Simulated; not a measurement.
# O9BaTa2Bi2, r2SCAN: a self-consistent calculation at fixed positions

Program: an electronic-structure code (development build), plane waves with its own PAW datasets. The cell matches entry 1526608 of the Crystallography Open Database, at 0.996 times its volume per atom.

## Input

Lengths are in Å, energies in eV and positions fractional. Keys for the starting density, mixing and convergence are left out.

```yaml
crystal:
  lattice:
    - [0.0, 3.921711, 0.0]
    - [3.921711, 0.0, 0.0]
    - [1.960855, 1.960855, -12.777696]
  atoms:
    - { symbol: O, position: [0.34032, 0.34032, 0.31936] }
    - { symbol: O, position: [0.65968, 0.65968, 0.68064] }
    - { symbol: Ba, position: [0.0, 0.0, 0.0] }
    - { symbol: Ta, position: [0.412, 0.412, 0.176] }
    - { symbol: Ta, position: [0.588, 0.588, 0.824] }
    - { symbol: O, position: [0.5, 0.5, 0.0] }
    - { symbol: O, position: [0.75, 0.25, 0.5] }
    - { symbol: O, position: [0.25, 0.75, 0.5] }
    - { symbol: O, position: [0.92127, 0.42127, 0.15746] }
    - { symbol: O, position: [0.42127, 0.92127, 0.15746] }
    - { symbol: O, position: [0.07873, 0.57873, 0.84254] }
    - { symbol: O, position: [0.57873, 0.07873, 0.84254] }
    - { symbol: Bi, position: [0.20187, 0.20187, 0.59626] }
    - { symbol: Bi, position: [0.79813, 0.79813, 0.40374] }
kpoints:
  mp_grid: { grid: [5, 5, 2], shift: [0.0, 0.0, 0.0] }
magnetization:
  spin_polarized: false
scf:
  occupations: { method: fermi_dirac }
  lower_state_search: "off"
hamiltonian:
  pseudopotentials: { kind: paw }
  xc: r2scan
basis:
  ecutwfc: 500
```

## Result

- Free energy: -55804.6735 eV per cell, -3986.0481 eV per atom (its zero depends on the PAW datasets)
- Energy extrapolated to zero smearing: -55804.6734 eV per cell
- Valence electrons: 120
- k-points at the start of the run: 18
- Spin: not polarised

Electrons near each atom are the smooth valence density's integral over a sphere (radii in Å: O 0.95, Ba 1.40, Ta 1.40, Bi 1.40). The spheres may overlap, only waves up to 11 Å⁻¹ are summed, and the values aren't ionic charges.

| Atom | Electrons |
|---|---|
| O 1 | 5.74 |
| O 2 | 5.74 |
| Ba 3 | 7.45 |
| Ta 4 | 12.00 |
| Ta 5 | 12.00 |
| O 6 | 5.73 |
| O 7 | 5.69 |
| O 8 | 5.69 |
| O 9 | 5.84 |
| O 10 | 5.84 |
| O 11 | 5.84 |
| O 12 | 5.84 |
| Bi 13 | 12.52 |
| Bi 14 | 12.52 |

Long-wave Fourier components of the smooth valence density, as its integral over the cell times exp(-iG·r), in electrons:

| h k l | d, Å | Re | Im |
|---|---|---|---|
| 0 0 1 | 12.778 | -0.91 | 0.00 |
| 0 0 2 | 6.389 | 4.31 | 0.00 |
| 0 0 3 | 4.259 | -22.2 | 0.00 |
| 0 1 0 | 3.876 | -13.7 | 0.00 |
| 0 1 1 | 3.876 | -13.7 | 0.00 |
| 1 0 0 | 3.876 | -13.7 | 0.00 |
| 1 0 1 | 3.876 | -13.7 | 0.00 |
| 0 1 -1 | 3.562 | -3.59 | 0.00 |
| 1 0 -1 | 3.562 | -3.59 | 0.00 |
| 0 1 2 | 3.562 | -3.59 | 0.00 |
| 1 0 2 | 3.562 | -3.59 | 0.00 |
| 0 0 4 | 3.194 | -12.9 | 0.00 |
| 0 1 3 | 3.111 | 24.7 | 0.00 |
| 0 1 -2 | 3.111 | 24.7 | 0.00 |

This state isn't known to be the ground state.
